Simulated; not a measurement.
# Sr2Ag2PbAs, PBE: a self-consistent calculation at fixed positions

Program: an electronic-structure code (development build), plane waves with its own PAW datasets. The cell is a crystal's, with a point defect. It was generated, and needn't be a real material.

## Input

Lengths are in Å, energies in eV and positions fractional. Keys for the starting density, mixing and convergence are left out.

```yaml
crystal:
  lattice:
    - [4.701071, -0.000335, 0.010279]
    - [-2.350825, 4.08517, -0.012293]
    - [0.018817, -0.015121, 8.47509]
  atoms:
    - { symbol: Sr, position: [0.989606, 0.988147, 0.033157] }
    - { symbol: Sr, position: [0.995439, 0.014469, 0.508324] }
    - { symbol: Ag, position: [0.292817, 0.660244, 0.72598] }
    - { symbol: Ag, position: [0.679693, 0.326338, 0.273797] }
    - { symbol: Pb, position: [0.353459, 0.64733, 0.203868] }
    - { symbol: As, position: [0.629264, 0.287674, 0.731127] }
kpoints:
  mp_grid: { grid: [5, 5, 2], shift: [0.5, 0.5, 0.0] }
magnetization:
  spin_polarized: false
scf:
  occupations: { method: cold, width: 0.0323 }
  lower_state_search: "off"
hamiltonian:
  pseudopotentials: { kind: paw }
  xc: pbe
basis:
  ecutwfc: 420
```

## Result

- Free energy: -39034.3786 eV per cell, -6505.7298 eV per atom (its zero depends on the PAW datasets)
- Energy extrapolated to zero smearing: -39034.3784 eV per cell
- Valence electrons: 87
- k-points at the start of the run: 26
- Spin: not polarised

Electrons near each atom are the smooth valence density's integral over a sphere (radii in Å: Sr 1.40, Ag 1.40, Pb 1.40, As 1.40). The spheres may overlap, only waves up to 11 Å⁻¹ are summed, and the values aren't ionic charges.

| Atom | Electrons |
|---|---|
| Sr 1 | 8.09 |
| Sr 2 | 8.03 |
| Ag 3 | 18.07 |
| Ag 4 | 18.16 |
| Pb 5 | 12.27 |
| As 6 | 13.98 |

Long-wave Fourier components of the smooth valence density, as its integral over the cell times exp(-iG·r), in electrons:

| h k l | d, Å | Re | Im |
|---|---|---|---|
| 0 0 1 | 8.475 | -3.58 | 0.45 |
| 0 0 2 | 4.237 | -37.1 | -11.7 |
| 0 1 0 | 4.085 | -11.3 | -4.57 |
| 1 -1 0 | 4.075 | -16.0 | -0.77 |
| 1 0 0 | 4.074 | -12.2 | 0.58 |
| 0 1 -1 | 3.685 | 7.27 | 3.77 |
| 1 -1 1 | 3.680 | -1.29 | -2.64 |
| 1 0 1 | 3.675 | 12.1 | -3.84 |
| 0 1 1 | 3.675 | -5.74 | 5.01 |
| 1 0 -1 | 3.669 | -10.8 | -1.56 |
| 1 -1 -1 | 3.664 | 6.66 | 8.65 |
| 0 1 -2 | 2.946 | 18.9 | 3.93 |
| 1 -1 2 | 2.945 | 38.3 | 3.72 |
| 1 0 2 | 2.940 | 18.8 | 0.14 |

This state isn't known to be the ground state.
